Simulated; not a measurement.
# OsI, r2SCAN: a self-consistent calculation at fixed positions

Program: an electronic-structure code (development build), plane waves with its own PAW datasets. The cell is a known structure type with other elements put in, at an estimated volume. It was generated, and needn't be a real material.

## Input

Lengths are in Å, energies in eV and positions fractional. Keys for the starting density, mixing and convergence are left out.

```yaml
crystal:
  lattice:
    - [0.0, 3.007979, 3.007979]
    - [3.007979, 0.0, 3.007979]
    - [3.007979, 3.007979, 0.0]
  atoms:
    - { symbol: Os, position: [0.25, 0.25, 0.25] }
    - { symbol: I, position: [0.0, 0.0, 0.0] }
kpoints:
  mp_grid: { grid: [5, 5, 5], shift: [0.0, 0.0, 0.0] }
magnetization:
  spin_polarized: false
scf:
  occupations: { method: fermi_dirac }
  lower_state_search: "off"
hamiltonian:
  pseudopotentials: { kind: paw }
  xc: r2scan
basis:
  ecutwfc: 500
```

## Result

- Free energy: -18922.3217 eV per cell, -9461.1609 eV per atom (its zero depends on the PAW datasets)
- Energy extrapolated to zero smearing: -18922.2944 eV per cell
- Valence electrons: 33
- k-points at the start of the run: 10
- Spin: not polarised

Electrons near each atom are the smooth valence density's integral over a sphere (radii in Å: Os 1.40, I 1.40). The spheres may overlap, only waves up to 11 Å⁻¹ are summed, and the values aren't ionic charges.

| Atom | Electrons |
|---|---|
| Os 1 | 14.86 |
| I 2 | 15.24 |

Long-wave Fourier components of the smooth valence density, as its integral over the cell times exp(-iG·r), in electrons:

| h k l | d, Å | Re | Im |
|---|---|---|---|
| 0 0 1 | 3.473 | 11.2 | -10.4 |
| 0 1 0 | 3.473 | 11.2 | -10.4 |
| 1 0 0 | 3.473 | 11.2 | -10.4 |
| 1 1 1 | 3.473 | 11.2 | 10.4 |
| 0 1 1 | 3.008 | 0.87 | 0.00 |
| 1 0 1 | 3.008 | 0.87 | 0.00 |
| 1 1 0 | 3.008 | 0.87 | 0.00 |
| 0 1 -1 | 2.127 | 12.7 | 0.00 |
| 1 0 -1 | 2.127 | 12.7 | 0.00 |
| 1 1 2 | 2.127 | 12.7 | 0.00 |
| 1 2 1 | 2.127 | 12.7 | 0.00 |
| 1 -1 0 | 2.127 | 12.7 | 0.00 |
| 2 1 1 | 2.127 | 12.7 | 0.00 |
| 0 1 2 | 1.814 | 5.61 | 4.21 |

This state isn't known to be the ground state.
